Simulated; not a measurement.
# Ga4Zn4Ba2, r2SCAN: a self-consistent calculation at fixed positions

Program: an electronic-structure code (development build), plane waves with its own PAW datasets. The cell is a known structure type with other elements put in, then strained and with its atoms displaced. It was generated, and needn't be a real material.

## Input

Lengths are in Å, energies in eV and positions fractional. Keys for the starting density, mixing and convergence are left out.

```yaml
crystal:
  lattice:
    - [4.717692, -0.198335, -0.119817]
    - [-0.198335, 4.576571, -0.045399]
    - [-0.289451, -0.109675, 10.834912]
  atoms:
    - { symbol: Ga, position: [0.050961, 0.542228, 0.878052] }
    - { symbol: Ga, position: [0.419115, 0.062097, 0.13059] }
    - { symbol: Zn, position: [0.011536, 0.571108, 0.625721] }
    - { symbol: Zn, position: [0.551031, 0.010613, 0.396263] }
    - { symbol: Ba, position: [0.87717, 0.505592, 0.244782] }
    - { symbol: Ba, position: [0.46087, 0.040469, 0.775709] }
    - { symbol: Ga, position: [0.976634, 0.037436, 0.516495] }
    - { symbol: Ga, position: [0.523377, 0.580107, 0.519179] }
    - { symbol: Zn, position: [0.972498, 0.100449, 0.033765] }
    - { symbol: Zn, position: [0.493132, 0.46896, 0.981102] }
kpoints:
  mp_grid: { grid: [4, 4, 2], shift: [0.0, 0.0, 0.0] }
magnetization:
  spin_polarized: false
scf:
  occupations: { method: fermi_dirac }
  lower_state_search: "off"
hamiltonian:
  pseudopotentials: { kind: paw }
  xc: r2scan
basis:
  ecutwfc: 500
```

## Result

- Free energy: -40394.0692 eV per cell, -4039.4069 eV per atom (its zero depends on the PAW datasets)
- Energy extrapolated to zero smearing: -40393.9904 eV per cell
- Valence electrons: 120
- k-points at the start of the run: 20
- Spin: not polarised

Electrons near each atom are the smooth valence density's integral over a sphere (radii in Å: Ga 1.40, Zn 1.40, Ba 1.40). The spheres may overlap, only waves up to 11 Å⁻¹ are summed, and the values aren't ionic charges.

| Atom | Electrons |
|---|---|
| Ga 1 | 12.00 |
| Ga 2 | 12.04 |
| Zn 3 | 11.31 |
| Zn 4 | 11.29 |
| Ba 5 | 7.43 |
| Ba 6 | 7.42 |
| Ga 7 | 11.98 |
| Ga 8 | 11.94 |
| Zn 9 | 11.26 |
| Zn 10 | 11.30 |

Long-wave Fourier components of the smooth valence density, as its integral over the cell times exp(-iG·r), in electrons:

| h k l | d, Å | Re | Im |
|---|---|---|---|
| 0 0 1 | 10.822 | -0.12 | 2.36 |
| 0 0 2 | 5.411 | 31.2 | -5.58 |
| 1 0 0 | 4.700 | -0.37 | 0.93 |
| 0 1 0 | 4.563 | -0.34 | -4.08 |
| 1 0 -1 | 4.397 | -6.02 | -23.8 |
| 0 1 -1 | 4.240 | 3.74 | 5.14 |
| 1 0 1 | 4.229 | 6.63 | 3.99 |
| 0 1 1 | 4.170 | -12.6 | -32.4 |
| 1 0 -2 | 3.646 | 2.17 | 9.66 |
| 0 0 3 | 3.607 | -9.52 | 3.83 |
| 0 1 -2 | 3.529 | 3.40 | 1.77 |
| 1 0 2 | 3.458 | -4.32 | -3.86 |
| 0 1 2 | 3.449 | -1.80 | -8.26 |
| 1 -1 0 | 3.424 | -6.16 | -0.99 |

This state isn't known to be the ground state.
